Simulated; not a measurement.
# S8Cs, r2SCAN: a self-consistent calculation at fixed positions

Program: an electronic-structure code (development build), plane waves with its own PAW datasets. The system is an isolated atom, molecule or cluster in a periodic box.

## Input

Lengths are in Å, energies in eV and positions fractional. Keys for the starting density, mixing and convergence are left out.

```yaml
crystal:
  lattice:
    - [15.566326, 0.0, 0.0]
    - [0.0, 16.501423, 0.0]
    - [0.0, 0.0, 16.259037]
  atoms:
    - { symbol: S, position: [0.637854599, 0.320786772, 0.493767462] }
    - { symbol: S, position: [0.640673092, 0.549062961, 0.67200489] }
    - { symbol: S, position: [0.340057011, 0.368386424, 0.503056827] }
    - { symbol: S, position: [0.48386036, 0.39275313, 0.674431001] }
    - { symbol: S, position: [0.517991201, 0.652691126, 0.331857107] }
    - { symbol: Cs, position: [0.5228766, 0.502601272, 0.485774148] }
    - { symbol: S, position: [0.659942989, 0.679213228, 0.502608749] }
    - { symbol: S, position: [0.653592172, 0.448550289, 0.325568999] }
    - { symbol: S, position: [0.356328959, 0.497869399, 0.333837285] }
kpoints:
  mp_grid: { grid: [1, 1, 1], shift: [0.0, 0.0, 0.0] }
magnetization:
  spin_polarized: false
scf:
  occupations: { method: fermi_dirac }
  lower_state_search: "off"
hamiltonian:
  pseudopotentials: { kind: paw }
  xc: r2scan
basis:
  ecutwfc: 500
```

## Result

- Free energy: -12909.8601 eV per cell, -1434.4289 eV per atom (its zero depends on the PAW datasets)
- Energy extrapolated to zero smearing: -12909.2085 eV per cell
- Valence electrons: 57
- k-points at the start of the run: 1
- Spin: not polarised

Electrons near each atom are the smooth valence density's integral over a sphere (radii in Å: S 1.32, Cs 1.40). The spheres may overlap, only waves up to 11 Å⁻¹ are summed, and the values aren't ionic charges.

| Atom | Electrons |
|---|---|
| S 1 | 4.70 |
| S 2 | 4.70 |
| S 3 | 4.70 |
| S 4 | 4.69 |
| S 5 | 4.70 |
| Cs 6 | 6.69 |
| S 7 | 4.70 |
| S 8 | 4.71 |
| S 9 | 4.70 |

Long-wave Fourier components of the smooth valence density, as its integral over the cell times exp(-iG·r), in electrons:

| h k l | d, Å | Re | Im |
|---|---|---|---|
| 0 1 0 | 16.501 | -42.3 | -3.21 |
| 0 0 1 | 16.259 | -39.8 | -5.78 |
| 1 0 0 | 15.566 | -40.5 | 10.4 |
| 0 1 1 | 11.582 | 32.0 | 7.95 |
| 0 1 -1 | 11.582 | 24.5 | -1.09 |
| 1 1 0 | 11.323 | 25.8 | -4.33 |
| 1 -1 0 | 11.323 | 35.2 | -7.47 |
| 1 0 1 | 11.244 | 25.7 | -4.09 |
| 1 0 -1 | 11.244 | 30.1 | -10.8 |
| 1 1 1 | 9.292 | -18.6 | -3.27 |
| 1 1 -1 | 9.292 | -14.0 | 6.30 |
| 1 -1 1 | 9.292 | -17.2 | 5.63 |
| 1 -1 -1 | 9.292 | -32.2 | 5.15 |
| 0 2 0 | 8.251 | 13.7 | 5.58 |

This state isn't known to be the ground state.
